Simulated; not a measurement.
# Sr2F2Zn2As2, a composed functional: a self-consistent calculation at fixed positions

Program: an electronic-structure code (development build), plane waves with its own PAW datasets. The cell is a known structure type with other elements put in, at an estimated volume. It was generated, and needn't be a real material.

## Input

Lengths are in Å, energies in eV and positions fractional. Keys for the starting density, mixing and convergence are left out.

```yaml
crystal:
  lattice:
    - [4.123501, 0.0, 0.0]
    - [0.0, 4.123501, 0.0]
    - [0.0, 0.0, 9.216935]
  atoms:
    - { symbol: Sr, position: [0.25, 0.25, 0.3424] }
    - { symbol: Sr, position: [0.75, 0.75, 0.6576] }
    - { symbol: F, position: [0.25, 0.75, 0.5] }
    - { symbol: F, position: [0.75, 0.25, 0.5] }
    - { symbol: Zn, position: [0.25, 0.75, 0.0] }
    - { symbol: Zn, position: [0.75, 0.25, 0.0] }
    - { symbol: As, position: [0.75, 0.75, 0.1642] }
    - { symbol: As, position: [0.25, 0.25, 0.8358] }
kpoints:
  mp_grid: { grid: [3, 3, 1], shift: [0, 0, 0] }
magnetization:
  spin_polarized: false
scf:
  occupations: { method: fermi_dirac }
hamiltonian:
  pseudopotentials: { kind: paw }
  xc: { preset: r2scan0, exx: 0.364 }
basis:
  ecutwfc: 500
```

## Result

The hybrid ran on the mesh above. Its free energy and density were then corrected to a 5×5×2 mesh, by adding the change that an r2SCAN run showed between the two meshes.

- Free energy: -25113.3083 eV per cell, -3139.1635 eV per atom (its zero depends on the PAW datasets)
- Valence electrons: 88
- k-points at the start of the run: 3
- Spin: not polarised

Electrons near each atom are the smooth valence density's integral over a sphere (radii in Å: Sr 1.40, F 0.96, Zn 1.40, As 1.40). The spheres may overlap, only waves up to 11 Å⁻¹ are summed, and the values aren't ionic charges.

| Atom | Electrons |
|---|---|
| Sr 1 | 7.95 |
| Sr 2 | 7.95 |
| F 3 | 6.78 |
| F 4 | 6.78 |
| Zn 5 | 11.29 |
| Zn 6 | 11.29 |
| As 7 | 14.28 |
| As 8 | 14.28 |

Long-wave Fourier components of the smooth valence density, as its integral over the cell times exp(-iG·r), in electrons:

| h k l | d, Å | Re | Im |
|---|---|---|---|
| 0 0 1 | 9.217 | 14.0 | 0.00 |
| 0 0 2 | 4.609 | 15.7 | 0.00 |
| 0 1 1 | 3.764 | 10.2 | 0.00 |
| 0 1 -1 | 3.764 | -10.2 | 0.00 |
| 1 0 1 | 3.764 | 10.2 | 0.00 |
| 1 0 -1 | 3.764 | -10.2 | 0.00 |
| 0 1 2 | 3.073 | 26.8 | 0.00 |
| 0 1 -2 | 3.073 | -26.8 | 0.00 |
| 1 0 2 | 3.073 | 26.8 | 0.00 |
| 1 0 -2 | 3.073 | -26.8 | 0.00 |
| 0 0 3 | 3.072 | -5.35 | 0.00 |
| 1 1 0 | 2.916 | -1.11 | 0.00 |
| 1 -1 0 | 2.916 | 1.11 | 0.00 |
| 1 1 1 | 2.780 | 0.34 | 0.00 |

This state isn't known to be the ground state.
